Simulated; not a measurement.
# PbF2, r2SCAN: a self-consistent calculation at fixed positions

Program: an electronic-structure code (development build), plane waves with its own PAW datasets. The system is an isolated atom, molecule or cluster in a periodic box.

## Input

Lengths are in Å, energies in eV and positions fractional. Keys for the starting density, mixing and convergence are left out.

```yaml
crystal:
  lattice:
    - [15.106239, 0.0, 0.0]
    - [0.0, 15.106239, 0.0]
    - [0.0, 0.0, 15.106239]
  atoms:
    - { symbol: Pb, position: [0.5, 0.5, 0.5] }
    - { symbol: F, position: [0.5, 0.5, 0.633982906] }
    - { symbol: F, position: [0.5, 0.5, 0.366017094] }
kpoints:
  mp_grid: { grid: [1, 1, 1], shift: [0.0, 0.0, 0.0] }
magnetization:
  spin_polarized: false
scf:
  occupations: { method: gaussian, width: 0.0385 }
  lower_state_search: "off"
hamiltonian:
  pseudopotentials: { kind: paw }
  xc: r2scan
basis:
  ecutwfc: 500
```

## Result

- Free energy: -13538.2790 eV per cell, -4512.7597 eV per atom (its zero depends on the PAW datasets)
- Energy extrapolated to zero smearing: -13538.2790 eV per cell
- Valence electrons: 28
- k-points at the start of the run: 1
- Spin: not polarised

Electrons near each atom are the smooth valence density's integral over a sphere (radii in Å: Pb 1.40, F 0.96). The spheres may overlap, only waves up to 11 Å⁻¹ are summed, and the values aren't ionic charges.

| Atom | Electrons |
|---|---|
| Pb 1 | 12.02 |
| F 2 | 6.72 |
| F 3 | 6.72 |

Long-wave Fourier components of the smooth valence density, as its integral over the cell times exp(-iG·r), in electrons:

| h k l | d, Å | Re | Im |
|---|---|---|---|
| 0 0 1 | 15.106 | -22.5 | 0.00 |
| 0 1 0 | 15.106 | -27.5 | 0.00 |
| 1 0 0 | 15.106 | -27.5 | 0.00 |
| 0 1 1 | 10.682 | 22.1 | 0.00 |
| 0 1 -1 | 10.682 | 22.1 | 0.00 |
| 1 0 1 | 10.682 | 22.1 | 0.00 |
| 1 0 -1 | 10.682 | 22.1 | 0.00 |
| 1 1 0 | 10.682 | 27.0 | 0.00 |
| 1 -1 0 | 10.682 | 27.0 | 0.00 |
| 1 1 1 | 8.722 | -21.7 | 0.00 |
| 1 1 -1 | 8.722 | -21.7 | 0.00 |
| 1 -1 1 | 8.722 | -21.7 | 0.00 |
| 1 -1 -1 | 8.722 | -21.7 | 0.00 |
| 0 0 2 | 7.553 | 10.1 | 0.00 |

This state isn't known to be the ground state.
